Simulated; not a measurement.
# Ga4Br4Se4, PBE: a self-consistent calculation at fixed positions

Program: an electronic-structure code (development build), plane waves with its own PAW datasets. The cell is disordered. It was generated, and needn't be a real material.

## Input

Lengths are in Å, energies in eV and positions fractional. Keys for the starting density, mixing and convergence are left out.

```yaml
crystal:
  lattice:
    - [7.172428, -1.487815, -0.125187]
    - [0.022026, 6.505141, 0.704714]
    - [0.069024, -1.083983, 7.943973]
  atoms:
    - { symbol: Ga, position: [0.38235, 0.392694, 0.498469] }
    - { symbol: Ga, position: [0.418403, 0.947558, 0.184785] }
    - { symbol: Ga, position: [0.573372, 0.536273, 0.163361] }
    - { symbol: Ga, position: [0.774643, 0.239167, 0.364915] }
    - { symbol: Br, position: [0.34023, 0.562515, 0.853634] }
    - { symbol: Br, position: [0.973824, 0.586685, 0.033668] }
    - { symbol: Br, position: [0.71417, 0.392331, 0.739258] }
    - { symbol: Br, position: [0.162085, 0.258384, 0.174679] }
    - { symbol: Se, position: [0.888808, 0.801415, 0.418831] }
    - { symbol: Se, position: [0.041488, 0.142966, 0.701756] }
    - { symbol: Se, position: [0.332341, 0.878017, 0.56752] }
    - { symbol: Se, position: [0.807069, 0.982568, 0.018767] }
kpoints:
  mp_grid: { grid: [3, 3, 3], shift: [0.5, 0.0, 0.0] }
magnetization:
  spin_polarized: false
scf:
  occupations: { method: fermi_dirac }
  lower_state_search: "off"
hamiltonian:
  pseudopotentials: { kind: paw }
  xc: pbe
basis:
  ecutwfc: 420
```

## Result

- Free energy: -48137.9112 eV per cell, -4011.4926 eV per atom (its zero depends on the PAW datasets)
- Energy extrapolated to zero smearing: -48137.7206 eV per cell
- Valence electrons: 144
- k-points at the start of the run: 14
- Spin: not polarised

Electrons near each atom are the smooth valence density's integral over a sphere (radii in Å: Ga 1.40, Br 1.40, Se 1.40). The spheres may overlap, only waves up to 11 Å⁻¹ are summed, and the values aren't ionic charges.

| Atom | Electrons |
|---|---|
| Ga 1 | 11.49 |
| Ga 2 | 11.49 |
| Ga 3 | 11.54 |
| Ga 4 | 11.48 |
| Br 5 | 5.93 |
| Br 6 | 5.88 |
| Br 7 | 5.92 |
| Br 8 | 5.98 |
| Se 9 | 14.55 |
| Se 10 | 14.50 |
| Se 11 | 14.57 |
| Se 12 | 14.57 |

Long-wave Fourier components of the smooth valence density, as its integral over the cell times exp(-iG·r), in electrons:

| h k l | d, Å | Re | Im |
|---|---|---|---|
| 0 0 1 | 8.014 | -13.2 | -14.9 |
| 1 0 0 | 7.177 | -0.04 | 6.59 |
| 0 1 0 | 6.409 | 14.7 | -2.56 |
| 1 0 1 | 5.383 | 16.9 | 27.0 |
| 1 -1 0 | 5.340 | 15.1 | 7.98 |
| 1 0 -1 | 5.310 | -15.6 | 0.14 |
| 0 1 -1 | 5.066 | -9.61 | 2.25 |
| 0 1 1 | 4.947 | 5.42 | 4.22 |
| 1 -1 1 | 4.508 | -6.85 | 18.8 |
| 1 -1 -1 | 4.383 | 8.46 | 12.7 |
| 1 1 0 | 4.366 | 19.2 | -5.49 |
| 0 0 2 | 4.007 | 9.98 | -16.6 |
| 1 1 -1 | 3.847 | -16.7 | -6.80 |
| 1 1 1 | 3.821 | 1.42 | 12.0 |

This state isn't known to be the ground state.
